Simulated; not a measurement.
# AgZr3, PBE: a self-consistent calculation at fixed positions

Program: an electronic-structure code (development build), plane waves with its own PAW datasets. The cell matches entry 1509571 of the Crystallography Open Database, at 1.019 times its volume per atom.

## Input

Lengths are in Å, energies in eV and positions fractional. Keys for the starting density, mixing and convergence are left out.

```yaml
crystal:
  lattice:
    - [4.595109, 0.0, 0.0]
    - [0.0, 4.595109, 0.0]
    - [0.0, 0.0, 4.011411]
  atoms:
    - { symbol: Ag, position: [0.0, 0.0, 0.0] }
    - { symbol: Zr, position: [0.5, 0.5, 0.0] }
    - { symbol: Zr, position: [0.0, 0.5, 0.5] }
    - { symbol: Zr, position: [0.5, 0.0, 0.5] }
kpoints:
  mp_grid: { grid: [4, 4, 5], shift: [0.5, 0.5, 0.5] }
magnetization:
  spin_polarized: false
scf:
  occupations: { method: fermi_dirac }
  lower_state_search: "off"
hamiltonian:
  pseudopotentials: { kind: paw }
  xc: pbe
basis:
  ecutwfc: 420
```

## Result

- Free energy: -20142.0110 eV per cell, -5035.5027 eV per atom (its zero depends on the PAW datasets)
- Energy extrapolated to zero smearing: -20141.9194 eV per cell
- Valence electrons: 55
- k-points at the start of the run: 9
- Spin: not polarised

Electrons near each atom are the smooth valence density's integral over a sphere (radii in Å: Ag 1.40, Zr 1.40). The spheres may overlap, only waves up to 11 Å⁻¹ are summed, and the values aren't ionic charges.

| Atom | Electrons |
|---|---|
| Ag 1 | 18.20 |
| Zr 2 | 10.16 |
| Zr 3 | 10.07 |
| Zr 4 | 10.07 |

Long-wave Fourier components of the smooth valence density, as its integral over the cell times exp(-iG·r), in electrons:

| h k l | d, Å | Re | Im |
|---|---|---|---|
| 0 1 0 | 4.595 | 7.13 | 0.00 |
| 1 0 0 | 4.595 | 7.13 | 0.00 |
| 0 0 1 | 4.011 | 7.13 | 0.00 |
| 1 1 0 | 3.249 | 6.93 | 0.00 |
| 1 -1 0 | 3.249 | 6.93 | 0.00 |
| 0 1 1 | 3.022 | 6.78 | 0.00 |
| 0 1 -1 | 3.022 | 6.78 | 0.00 |
| 1 0 1 | 3.022 | 6.78 | 0.00 |
| 1 0 -1 | 3.022 | 6.78 | 0.00 |
| 1 1 1 | 2.525 | 24.9 | 0.00 |
| 1 1 -1 | 2.525 | 24.9 | 0.00 |
| 1 -1 1 | 2.525 | 24.9 | 0.00 |
| 1 -1 -1 | 2.525 | 24.9 | 0.00 |
| 0 2 0 | 2.298 | 22.0 | 0.00 |

This state isn't known to be the ground state.
